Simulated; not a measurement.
# TbSi2, PBE: a self-consistent calculation at fixed positions

Program: an electronic-structure code (development build), plane waves with its own PAW datasets. The cell is a known structure type with other elements put in, then strained and with its atoms displaced. It was generated, and needn't be a real material.

## Input

Lengths are in Å, energies in eV and positions fractional. Keys for the starting density, mixing and convergence are left out.

```yaml
crystal:
  lattice:
    - [1.918754, 3.309889, 0.015481]
    - [-1.884773, 3.290269, 0.018431]
    - [-0.003205, 0.021277, 4.152071]
  atoms:
    - { symbol: Tb, position: [0.994244, 0.985783, 0.002715] }
    - { symbol: Si, position: [0.348716, 0.320455, 0.468217] }
    - { symbol: Si, position: [0.669373, 0.667027, 0.489673] }
kpoints:
  mp_grid: { grid: [5, 6, 4], shift: [0.0, 0.5, 0.0] }
magnetization:
  spin_polarized: false
scf:
  occupations: { method: fermi_dirac }
  lower_state_search: "off"
hamiltonian:
  pseudopotentials: { kind: paw }
  xc: pbe
basis:
  ecutwfc: 420
```

## Result

- Free energy: -11211.8820 eV per cell, -3737.2940 eV per atom (its zero depends on the PAW datasets)
- Energy extrapolated to zero smearing: -11211.5210 eV per cell
- Valence electrons: 27
- k-points at the start of the run: 60
- Spin: not polarised

Electrons near each atom are the smooth valence density's integral over a sphere (radii in Å: Tb 1.40, Si 1.40). The spheres may overlap, only waves up to 11 Å⁻¹ are summed, and the values aren't ionic charges.

| Atom | Electrons |
|---|---|
| Tb 1 | 17.03 |
| Si 2 | 3.99 |
| Si 3 | 3.98 |

Long-wave Fourier components of the smooth valence density, as its integral over the cell times exp(-iG·r), in electrons:

| h k l | d, Å | Re | Im |
|---|---|---|---|
| 0 0 1 | 4.152 | 10.2 | -0.82 |
| 1 0 0 | 3.310 | 11.0 | 0.55 |
| 1 1 0 | 3.300 | 11.0 | 1.60 |
| 0 1 0 | 3.281 | 11.1 | 1.06 |
| 1 1 1 | 2.596 | 11.0 | 1.19 |
| 1 0 1 | 2.593 | 10.9 | 0.24 |
| 1 0 -1 | 2.583 | 11.0 | 0.40 |
| 0 1 1 | 2.582 | 10.7 | 0.82 |
| 1 1 -1 | 2.571 | 10.6 | 1.37 |
| 0 1 -1 | 2.566 | 10.7 | 1.02 |
| 0 0 2 | 2.076 | 8.24 | -0.20 |
| 2 1 0 | 1.913 | 7.04 | 1.17 |
| 1 -1 0 | 1.902 | 7.02 | -0.37 |
| 1 2 0 | 1.896 | 6.82 | 1.52 |

This state isn't known to be the ground state.
